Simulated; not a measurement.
# Ga2Al2Ca3, r2SCAN: a self-consistent calculation at fixed positions

Program: an electronic-structure code (development build), plane waves with its own PAW datasets. The cell is a known structure type with other elements put in, at an estimated volume. It was generated, and needn't be a real material.

## Input

Lengths are in Å, energies in eV and positions fractional. Keys for the starting density, mixing and convergence are left out.

```yaml
crystal:
  lattice:
    - [0.0, 0.0, 4.630212]
    - [4.181613, 0.0, 0.0]
    - [2.090807, 9.26932, -2.315106]
  atoms:
    - { symbol: Ga, position: [0.3584, 0.6416, 0.7168] }
    - { symbol: Ga, position: [0.6416, 0.3584, 0.2832] }
    - { symbol: Al, position: [0.4351, 0.0649, 0.8702] }
    - { symbol: Al, position: [0.5649, 0.9351, 0.1298] }
    - { symbol: Ca, position: [0.0, 0.5, 0.0] }
    - { symbol: Ca, position: [0.1832, 0.8168, 0.3664] }
    - { symbol: Ca, position: [0.8168, 0.1832, 0.6336] }
kpoints:
  mp_grid: { grid: [4, 5, 2], shift: [0.5, 0.0, 0.0] }
magnetization:
  spin_polarized: false
scf:
  occupations: { method: fermi_dirac }
  lower_state_search: "off"
hamiltonian:
  pseudopotentials: { kind: paw }
  xc: r2scan
basis:
  ecutwfc: 500
```

## Result

- Free energy: -14129.2442 eV per cell, -2018.4635 eV per atom (its zero depends on the PAW datasets)
- Energy extrapolated to zero smearing: -14129.1754 eV per cell
- Valence electrons: 62
- k-points at the start of the run: 20
- Spin: not polarised

Electrons near each atom are the smooth valence density's integral over a sphere (radii in Å: Ga 1.40, Al 1.40, Ca 1.40). The spheres may overlap, only waves up to 11 Å⁻¹ are summed, and the values aren't ionic charges.

| Atom | Electrons |
|---|---|
| Ga 1 | 12.07 |
| Ga 2 | 12.07 |
| Al 3 | 2.21 |
| Al 4 | 2.21 |
| Ca 5 | 8.35 |
| Ca 6 | 8.39 |
| Ca 7 | 8.39 |

Long-wave Fourier components of the smooth valence density, as its integral over the cell times exp(-iG·r), in electrons:

| h k l | d, Å | Re | Im |
|---|---|---|---|
| 0 0 1 | 9.269 | -4.69 | 0.00 |
| 0 0 2 | 4.635 | -14.6 | 0.00 |
| 1 0 0 | 4.492 | -3.26 | 0.00 |
| 1 0 -1 | 4.492 | -3.25 | 0.00 |
| 0 1 0 | 4.079 | -12.2 | 0.00 |
| 0 1 1 | 4.079 | -12.2 | 0.00 |
| 1 0 1 | 3.705 | 11.5 | 0.00 |
| 1 0 -2 | 3.705 | 11.5 | 0.00 |
| 0 1 2 | 3.463 | 0.16 | 0.00 |
| 0 1 -1 | 3.463 | 0.15 | 0.00 |
| 1 1 0 | 3.103 | 23.1 | 0.00 |
| 1 -1 -1 | 3.103 | 23.1 | 0.00 |
| 0 0 3 | 3.090 | 25.1 | 0.00 |
| 1 1 1 | 2.943 | -17.2 | 0.00 |

This state isn't known to be the ground state.
